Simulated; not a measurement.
# Rb, a composed functional: a self-consistent calculation at fixed positions

Program: an electronic-structure code (development build), plane waves with its own PAW datasets. The cell is a known structure type with other elements put in, then strained and with its atoms displaced. It was generated, and needn't be a real material.

## Input

Lengths are in Å, energies in eV and positions fractional. Keys for the starting density, mixing and convergence are left out.

```yaml
crystal:
  lattice:
    - [0.001106, 3.151783, 3.150457]
    - [3.157791, -0.009707, 3.16127]
    - [3.171256, 3.176061, -0.023172]
  atoms:
    - { symbol: Rb, position: [0.109268, 0.973923, 0.959999] }
kpoints:
  mp_grid: { grid: [3, 3, 3], shift: [0, 0, 0] }
magnetization:
  spin_polarized: false
scf:
  occupations: { method: fermi_dirac, width: 0.0307 }
hamiltonian:
  pseudopotentials: { kind: paw }
  xc: { preset: r2scan0, exx: 0.092 }
basis:
  ecutwfc: 500
```

## Result

The hybrid ran on the mesh above. Its free energy and density were then corrected to a 5×5×5 mesh, by adding the change that an r2SCAN run showed between the two meshes.

- Free energy: -3277.7256 eV per cell, -3277.7256 eV per atom (its zero depends on the PAW datasets)
- Valence electrons: 9
- k-points at the start of the run: 14
- Spin: not polarised

Electrons near each atom are the smooth valence density's integral over a sphere (radii in Å: Rb 1.40). The spheres may overlap, only waves up to 11 Å⁻¹ are summed, and the values aren't ionic charges.

| Atom | Electrons |
|---|---|
| Rb 1 | 7.45 |

Long-wave Fourier components of the smooth valence density, as its integral over the cell times exp(-iG·r), in electrons:

| h k l | d, Å | Re | Im |
|---|---|---|---|
| 0 0 1 | 3.680 | 4.97 | 1.28 |
| 0 1 0 | 3.659 | 5.04 | 0.83 |
| 1 1 1 | 3.644 | 4.90 | -1.36 |
| 1 0 0 | 3.643 | 3.93 | -3.23 |
| 1 0 1 | 3.169 | 4.04 | -1.88 |
| 1 1 0 | 3.167 | 3.86 | -2.22 |
| 0 1 1 | 3.164 | 4.05 | 1.79 |
| 0 1 -1 | 2.252 | 2.54 | -0.22 |
| 1 1 2 | 2.244 | 2.54 | -0.05 |
| 1 0 -1 | 2.243 | 1.50 | -2.04 |
| 1 2 1 | 2.234 | 2.49 | -0.27 |
| 1 -1 0 | 2.234 | 1.65 | -1.89 |
| 2 1 1 | 2.228 | 1.43 | -2.03 |
| 1 0 2 | 1.919 | 1.59 | -0.30 |

This state isn't known to be the ground state.
